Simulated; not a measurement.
# ZrSe2, r2SCAN: a self-consistent calculation at fixed positions

Program: an electronic-structure code (development build), plane waves with its own PAW datasets. The cell is a known structure type with other elements put in, at an estimated volume. It was generated, and needn't be a real material.

## Input

Lengths are in Å, energies in eV and positions fractional. Keys for the starting density, mixing and convergence are left out.

```yaml
crystal:
  lattice:
    - [1.938448, 3.357488, 0.0]
    - [-1.938448, 3.357488, 0.0]
    - [0.0, 0.0, 6.247889]
  atoms:
    - { symbol: Zr, position: [0.0, 0.0, 0.0] }
    - { symbol: Se, position: [0.33333, 0.33334, 0.2492] }
    - { symbol: Se, position: [0.66667, 0.66666, 0.7508] }
kpoints:
  mp_grid: { grid: [5, 5, 3], shift: [0.0, 0.0, 0.5] }
magnetization:
  spin_polarized: false
scf:
  occupations: { method: gaussian, width: 0.0125 }
  lower_state_search: "off"
hamiltonian:
  pseudopotentials: { kind: paw }
  xc: r2scan
basis:
  ecutwfc: 500
```

## Result

- Free energy: -15155.9635 eV per cell, -5051.9878 eV per atom (its zero depends on the PAW datasets)
- Energy extrapolated to zero smearing: -15155.9635 eV per cell
- Valence electrons: 44
- k-points at the start of the run: 12
- Spin: not polarised

Electrons near each atom are the smooth valence density's integral over a sphere (radii in Å: Zr 1.40, Se 1.40). The spheres may overlap, only waves up to 11 Å⁻¹ are summed, and the values aren't ionic charges.

| Atom | Electrons |
|---|---|
| Zr 1 | 9.82 |
| Se 2 | 15.11 |
| Se 3 | 15.11 |

Long-wave Fourier components of the smooth valence density, as its integral over the cell times exp(-iG·r), in electrons:

| h k l | d, Å | Re | Im |
|---|---|---|---|
| 0 0 1 | 6.248 | 9.87 | 0.00 |
| 1 1 0 | 3.357 | -5.19 | 0.00 |
| 0 1 0 | 3.357 | -5.19 | 0.00 |
| 1 0 0 | 3.357 | -5.19 | 0.00 |
| 0 0 2 | 3.124 | -16.3 | 0.00 |
| 0 1 1 | 2.958 | -13.1 | 0.00 |
| 0 1 -1 | 2.958 | 24.3 | 0.00 |
| 1 1 1 | 2.958 | 24.3 | 0.00 |
| 1 1 -1 | 2.958 | -13.1 | 0.00 |
| 1 0 1 | 2.958 | -13.1 | 0.00 |
| 1 0 -1 | 2.958 | 24.3 | 0.00 |
| 1 1 2 | 2.287 | 13.2 | 0.00 |
| 1 1 -2 | 2.287 | 12.6 | 0.00 |
| 0 1 2 | 2.287 | 12.6 | 0.00 |

This state isn't known to be the ground state.
